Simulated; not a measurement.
# Ge2Zn2Na4, a composed functional: a self-consistent calculation at fixed positions

Program: an electronic-structure code (development build), plane waves with its own PAW datasets. The cell is strained, with displaced atoms. It was generated, and needn't be a real material.

## Input

Lengths are in Å, energies in eV and positions fractional. Keys for the starting density, mixing and convergence are left out.

```yaml
crystal:
  lattice:
    - [4.617477, 3.717064, -0.00665]
    - [4.616814, -3.716242, -0.003114]
    - [0.005842, 0.002621, -5.509386]
  atoms:
    - { symbol: Ge, position: [0.784276, 0.231641, 0.764956] }
    - { symbol: Ge, position: [0.255198, 0.75017, 0.227226] }
    - { symbol: Zn, position: [0.480509, 0.526718, 0.014429] }
    - { symbol: Zn, position: [0.508545, 0.532866, 0.495845] }
    - { symbol: Na, position: [0.322027, 0.01135, 0.772901] }
    - { symbol: Na, position: [0.672536, 0.927417, 0.226257] }
    - { symbol: Na, position: [0.017401, 0.308975, 0.226461] }
    - { symbol: Na, position: [0.998791, 0.670458, 0.750213] }
kpoints:
  mp_grid: { grid: [3, 3, 3], shift: [0.5, 0.5, 0.0] }
magnetization:
  spin_polarized: false
scf:
  occupations: { method: fermi_dirac }
  lower_state_search: "off"
hamiltonian:
  pseudopotentials: { kind: paw }
  xc: { exchange: r2scan, correlation: pbesol }
basis:
  ecutwfc: 500
```

## Result

- Free energy: -21240.0872 eV per cell, -2655.0109 eV per atom (its zero depends on the PAW datasets)
- Energy extrapolated to zero smearing: -21240.0760 eV per cell
- Valence electrons: 88
- k-points at the start of the run: 14
- Spin: not polarised

Electrons near each atom are the smooth valence density's integral over a sphere (radii in Å: Ge 1.40, Zn 1.40, Na 1.40). The spheres may overlap, only waves up to 11 Å⁻¹ are summed, and the values aren't ionic charges.

| Atom | Electrons |
|---|---|
| Ge 1 | 12.83 |
| Ge 2 | 13.35 |
| Zn 3 | 11.60 |
| Zn 4 | 11.27 |
| Na 5 | 8.26 |
| Na 6 | 8.25 |
| Na 7 | 8.22 |
| Na 8 | 8.24 |

Long-wave Fourier components of the smooth valence density, as its integral over the cell times exp(-iG·r), in electrons:

| h k l | d, Å | Re | Im |
|---|---|---|---|
| 1 0 0 | 5.791 | -10.3 | -1.93 |
| 0 1 0 | 5.790 | -11.1 | 6.55 |
| 0 0 1 | 5.509 | 6.43 | -1.06 |
| 1 1 0 | 4.617 | 26.4 | -6.91 |
| 1 0 1 | 3.996 | -9.81 | 1.84 |
| 0 1 1 | 3.992 | 14.7 | 1.82 |
| 0 1 -1 | 3.990 | -11.3 | -2.62 |
| 1 0 -1 | 3.987 | 10.5 | -6.59 |
| 1 -1 0 | 3.717 | -11.4 | 9.16 |
| 1 1 1 | 3.542 | -0.69 | 1.39 |
| 1 1 -1 | 3.535 | 2.56 | -0.21 |
| 1 -1 1 | 3.083 | 19.4 | -1.61 |
| 1 -1 -1 | 3.080 | -25.9 | 6.75 |
| 2 0 0 | 2.895 | 3.45 | 4.11 |

This state isn't known to be the ground state.
